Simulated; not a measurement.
# Ge8Sm4Li4, PBE: a self-consistent calculation at fixed positions

Program: an electronic-structure code (development build), plane waves with its own PAW datasets. The cell matches entry 4327896 of the Crystallography Open Database, at 0.994 times its volume per atom.

## Input

Lengths are in Å, energies in eV and positions fractional. Keys for the starting density, mixing and convergence are left out.

```yaml
crystal:
  lattice:
    - [7.748453, 0.0, 0.0]
    - [0.0, 3.893688, 0.0]
    - [0.0, 0.0, 10.503497]
  atoms:
    - { symbol: Ge, position: [0.22768, 0.25, 0.06575] }
    - { symbol: Ge, position: [0.27232, 0.75, 0.56575] }
    - { symbol: Ge, position: [0.72768, 0.25, 0.43425] }
    - { symbol: Ge, position: [0.77232, 0.75, 0.93425] }
    - { symbol: Ge, position: [0.15297, 0.25, 0.68515] }
    - { symbol: Ge, position: [0.34703, 0.75, 0.18515] }
    - { symbol: Ge, position: [0.65297, 0.25, 0.81485] }
    - { symbol: Ge, position: [0.84703, 0.75, 0.31485] }
    - { symbol: Sm, position: [0.13938, 0.25, 0.36422] }
    - { symbol: Sm, position: [0.36062, 0.75, 0.86422] }
    - { symbol: Sm, position: [0.63938, 0.25, 0.13578] }
    - { symbol: Sm, position: [0.86062, 0.75, 0.63578] }
    - { symbol: Li, position: [0.4876, 0.25, 0.6076] }
    - { symbol: Li, position: [0.0124, 0.75, 0.1076] }
    - { symbol: Li, position: [0.9876, 0.25, 0.8924] }
    - { symbol: Li, position: [0.5124, 0.75, 0.3924] }
kpoints:
  mp_grid: { grid: [3, 5, 2], shift: [0.5, 0.5, 0.0] }
magnetization:
  spin_polarized: false
scf:
  occupations: { method: fermi_dirac }
  lower_state_search: "off"
hamiltonian:
  pseudopotentials: { kind: paw }
  xc: pbe
basis:
  ecutwfc: 420
```

## Result

- Free energy: -68149.1316 eV per cell, -4259.3207 eV per atom (its zero depends on the PAW datasets)
- Energy extrapolated to zero smearing: -68147.5206 eV per cell
- Valence electrons: 188
- k-points at the start of the run: 12
- Spin: not polarised

Electrons near each atom are the smooth valence density's integral over a sphere (radii in Å: Ge 1.40, Sm 1.40, Li 1.40). The spheres may overlap, only waves up to 11 Å⁻¹ are summed, and the values aren't ionic charges.

| Atom | Electrons |
|---|---|
| Ge 1 | 13.13 |
| Ge 2 | 13.13 |
| Ge 3 | 13.13 |
| Ge 4 | 13.13 |
| Ge 5 | 13.10 |
| Ge 6 | 13.10 |
| Ge 7 | 13.10 |
| Ge 8 | 13.10 |
| Sm 9 | 13.71 |
| Sm 10 | 13.71 |
| Sm 11 | 13.71 |
| Sm 12 | 13.71 |
| Li 13 | 2.98 |
| Li 14 | 2.98 |
| Li 15 | 2.98 |
| Li 16 | 2.98 |

Long-wave Fourier components of the smooth valence density, as its integral over the cell times exp(-iG·r), in electrons:

| h k l | d, Å | Re | Im |
|---|---|---|---|
| 1 0 1 | 6.235 | -19.7 | 0.00 |
| 1 0 -1 | 6.235 | -19.7 | 0.00 |
| 0 0 2 | 5.252 | -5.12 | 0.00 |
| 1 0 2 | 4.347 | -26.6 | 0.00 |
| 1 0 -2 | 4.347 | 26.6 | 0.00 |
| 2 0 0 | 3.874 | -56.4 | 0.00 |
| 0 1 1 | 3.651 | -3.13 | 0.00 |
| 0 1 -1 | 3.651 | 3.13 | 0.00 |
| 2 0 1 | 3.635 | 0.83 | 0.00 |
| 2 0 -1 | 3.635 | -0.83 | 0.00 |
| 1 1 1 | 3.303 | -4.52 | 0.00 |
| 1 1 -1 | 3.303 | -4.52 | 0.00 |
| 1 -1 1 | 3.303 | 4.52 | 0.00 |
| 1 -1 -1 | 3.303 | 4.52 | 0.00 |

This state isn't known to be the ground state.
